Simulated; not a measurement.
# F4Si, r2SCAN: a self-consistent calculation at fixed positions

Program: an electronic-structure code (development build), plane waves with its own PAW datasets. The cell is a crystal's, with a point defect. It was generated, and needn't be a real material.

## Input

Lengths are in Å, energies in eV and positions fractional. Keys for the starting density, mixing and convergence are left out.

```yaml
crystal:
  lattice:
    - [-2.760566, 2.786723, 2.75329]
    - [2.777139, -2.756584, 2.739725]
    - [2.745118, 2.741136, -2.723152]
  atoms:
    - { symbol: F, position: [0.041982, 0.000529, 0.067176] }
    - { symbol: F, position: [0.299755, 0.350495, 0.316507] }
    - { symbol: F, position: [0.652318, 0.994189, 0.993891] }
    - { symbol: Si, position: [0.986097, 0.992032, 0.642421] }
    - { symbol: F, position: [0.971778, 0.65211, 0.009764] }
kpoints:
  mp_grid: { grid: [5, 5, 5], shift: [0.0, 0.5, 0.5] }
magnetization:
  spin_polarized: false
scf:
  occupations: { method: cold, width: 0.2135 }
  lower_state_search: "off"
hamiltonian:
  pseudopotentials: { kind: paw }
  xc: r2scan
basis:
  ecutwfc: 500
```

## Result

- Free energy: -3863.2253 eV per cell, -772.6451 eV per atom (its zero depends on the PAW datasets)
- Energy extrapolated to zero smearing: -3863.2253 eV per cell
- Valence electrons: 32
- k-points at the start of the run: 63
- Spin: not polarised

Electrons near each atom are the smooth valence density's integral over a sphere (radii in Å: F 0.96, Si 1.40). The spheres may overlap, only waves up to 11 Å⁻¹ are summed, and the values aren't ionic charges.

| Atom | Electrons |
|---|---|
| F 1 | 6.93 |
| F 2 | 6.73 |
| F 3 | 6.65 |
| Si 4 | 2.43 |
| F 5 | 6.70 |

Long-wave Fourier components of the smooth valence density, as its integral over the cell times exp(-iG·r), in electrons:

| h k l | d, Å | Re | Im |
|---|---|---|---|
| 1 0 0 | 3.918 | 7.47 | -1.02 |
| 1 -1 0 | 3.918 | 6.71 | 0.13 |
| 0 1 0 | 3.906 | 6.36 | 0.37 |
| 0 0 1 | 3.896 | 14.2 | -6.92 |
| 1 0 -1 | 3.882 | 13.4 | 7.01 |
| 0 1 -1 | 3.875 | 12.7 | 4.65 |
| 1 -1 1 | 2.764 | -2.67 | -8.06 |
| 1 -1 -1 | 2.761 | -3.60 | 3.73 |
| 1 1 -1 | 2.746 | -4.98 | 3.39 |
| 2 -1 0 | 2.264 | 1.21 | -15.0 |
| 1 0 1 | 2.260 | 1.45 | 4.56 |
| 1 1 0 | 2.257 | -3.87 | 9.22 |
| 1 -2 0 | 2.257 | -3.52 | 9.19 |
| 0 1 1 | 2.257 | 3.71 | 6.52 |

This state isn't known to be the ground state.
